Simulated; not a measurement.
# Ni2Br4, PBE: a self-consistent calculation at fixed positions

Program: an electronic-structure code (development build), plane waves with its own PAW datasets. The cell is a slab in vacuum. It was generated, and needn't be a real material.

## Input

Lengths are in Å, energies in eV and positions fractional. Keys for the starting density, mixing and convergence are left out.

```yaml
crystal:
  lattice:
    - [3.772754, 0.0, 0.0]
    - [-1.969271, -6.170613, 0.0]
    - [0.0, 0.0, 14.556801]
  atoms:
    - { symbol: Ni, position: [0.231651, 0.959318, 0.107739], spin: 2, spin_axis: [0.0, 0.0, 1.0] }
    - { symbol: Ni, position: [0.606815, 0.847216, 0.331081], spin: 2, spin_axis: [0.0, 0.0, 1.0] }
    - { symbol: Br, position: [0.594095, 0.687339, 0.160553] }
    - { symbol: Br, position: [0.034684, 0.598632, 0.378864] }
    - { symbol: Br, position: [0.867173, 0.199466, 0.051436] }
    - { symbol: Br, position: [0.315939, 0.130756, 0.277007] }
kpoints:
  mp_grid: { grid: [5, 3, 1], shift: [0.0, 0.5, 0.0] }
magnetization:
  noncollinear: true
  spin_orbit: false
scf:
  occupations: { method: fermi_dirac }
hamiltonian:
  pseudopotentials: { kind: paw }
  xc: pbe
basis:
  ecutwfc: 420
```

## Result

- Free energy: -22813.3712 eV per cell, -3802.2285 eV per atom (its zero depends on the PAW datasets)
- Energy extrapolated to zero smearing: -22813.3383 eV per cell
- Valence electrons: 64
- k-points at the start of the run: 8
- Spin: spinor wavefunctions
- Total spin moment of the cell: about (0.0, 0.0, 3.8) μB

Electrons near each atom are the smooth valence density's integral over a sphere (radii in Å: Ni 1.38, Br 1.40). The spheres may overlap, only waves up to 11 Å⁻¹ are summed, and the values aren't ionic charges. The spin moments are the program's own, under a smooth weight round each atom that overlaps its neighbours', so an atom can show some of a neighbour's spin and they needn't add up to the total.

| Atom | Electrons | Spin moment (x, y, z), μB |
|---|---|---|
| Ni 1 | 17.05 | 0.00, 0.00, 1.34 |
| Ni 2 | 17.08 | 0.00, 0.00, 1.35 |
| Br 3 | 6.03 | 0.00, 0.00, 0.19 |
| Br 4 | 6.05 | 0.00, 0.00, 0.15 |
| Br 5 | 6.04 | 0.00, 0.00, 0.14 |
| Br 6 | 6.00 | 0.00, 0.00, 0.20 |

Long-wave Fourier components of the smooth valence density, as the integral over the cell of the density times exp(-iG·r), in electrons:

| h k l | d, Å | Re | Im |
|---|---|---|---|
| 0 0 1 | 14.557 | 9.13 | -45.7 |
| 0 0 2 | 7.278 | -8.45 | -3.16 |
| 0 1 0 | 6.171 | 24.3 | 16.7 |
| 0 1 1 | 5.681 | 26.0 | -24.7 |
| 0 1 -1 | 5.681 | -4.22 | 10.1 |
| 0 0 3 | 4.852 | 12.3 | -17.5 |
| 0 1 2 | 4.707 | -10.3 | -17.4 |
| 0 1 -2 | 4.707 | 4.70 | 1.23 |
| 0 1 3 | 3.814 | 7.97 | -3.72 |
| 0 1 -3 | 3.814 | -0.89 | 13.1 |
| 0 0 4 | 3.639 | -22.0 | -21.9 |
| 1 -1 0 | 3.621 | -1.94 | 0.58 |
| 1 0 0 | 3.594 | -8.04 | -4.76 |
| 1 -1 1 | 3.514 | 2.16 | -12.8 |

This state isn't known to be the ground state.
